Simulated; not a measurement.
# Zr2Ti2Al2, a composed functional: a self-consistent calculation at fixed positions

Program: an electronic-structure code (development build), plane waves with its own PAW datasets. The cell is a known structure type with other elements put in, at an estimated volume. It was generated, and needn't be a real material.

## Input

Lengths are in Å, energies in eV and positions fractional. Keys for the starting density, mixing and convergence are left out.

```yaml
crystal:
  lattice:
    - [0.0, 3.645716, 0.0]
    - [3.645716, 0.0, 0.0]
    - [1.822858, 1.822858, -7.113991]
  atoms:
    - { symbol: Zr, position: [0.32097, 0.32097, 0.35806] }
    - { symbol: Zr, position: [0.67903, 0.67903, 0.64194] }
    - { symbol: Ti, position: [0.5, 0.0, 0.0] }
    - { symbol: Ti, position: [0.0, 0.5, 0.0] }
    - { symbol: Al, position: [0.13029, 0.13029, 0.73942] }
    - { symbol: Al, position: [0.86971, 0.86971, 0.26058] }
kpoints:
  mp_grid: { grid: [3, 3, 2], shift: [0, 0, 0] }
magnetization:
  spin_polarized: false
scf:
  occupations: { method: fermi_dirac }
hamiltonian:
  pseudopotentials: { kind: paw }
  xc:
    exchange: pbe
    correlation: pbe
    exx: { coeff: 0.284, omega: 0.151 }
basis:
  ecutwfc: 420
```

## Result

The hybrid ran on the mesh above. Its free energy and density were then corrected to a 5×5×3 mesh, by adding the change that a PBE run showed between the two meshes.

- Free energy: -14446.5075 eV per cell, -2407.7512 eV per atom (its zero depends on the PAW datasets)
- Valence electrons: 54
- k-points at the start of the run: 8
- Spin: not polarised

Electrons near each atom are the smooth valence density's integral over a sphere (radii in Å: Zr 1.40, Ti 1.40, Al 1.40). The spheres may overlap, only waves up to 11 Å⁻¹ are summed, and the values aren't ionic charges.

| Atom | Electrons |
|---|---|
| Zr 1 | 10.21 |
| Zr 2 | 10.21 |
| Ti 3 | 11.30 |
| Ti 4 | 11.30 |
| Al 5 | 2.85 |
| Al 6 | 2.85 |

Long-wave Fourier components of the smooth valence density, as its integral over the cell times exp(-iG·r), in electrons:

| h k l | d, Å | Re | Im |
|---|---|---|---|
| 0 0 1 | 7.114 | 8.24 | 0.00 |
| 0 0 2 | 3.557 | 11.5 | 0.00 |
| 0 1 0 | 3.532 | -4.74 | 0.00 |
| 0 1 1 | 3.532 | -4.74 | 0.00 |
| 1 0 0 | 3.532 | -4.74 | 0.00 |
| 1 0 1 | 3.532 | -4.74 | 0.00 |
| 0 1 2 | 2.890 | 10.2 | 0.00 |
| 0 1 -1 | 2.890 | 10.2 | 0.00 |
| 1 0 2 | 2.890 | 10.2 | 0.00 |
| 1 0 -1 | 2.890 | 10.2 | 0.00 |
| 1 1 1 | 2.578 | -2.58 | 0.00 |
| 1 -1 0 | 2.578 | -2.61 | 0.00 |
| 1 1 0 | 2.424 | -17.3 | 0.00 |
| 1 1 2 | 2.424 | -17.3 | 0.00 |

This state isn't known to be the ground state.
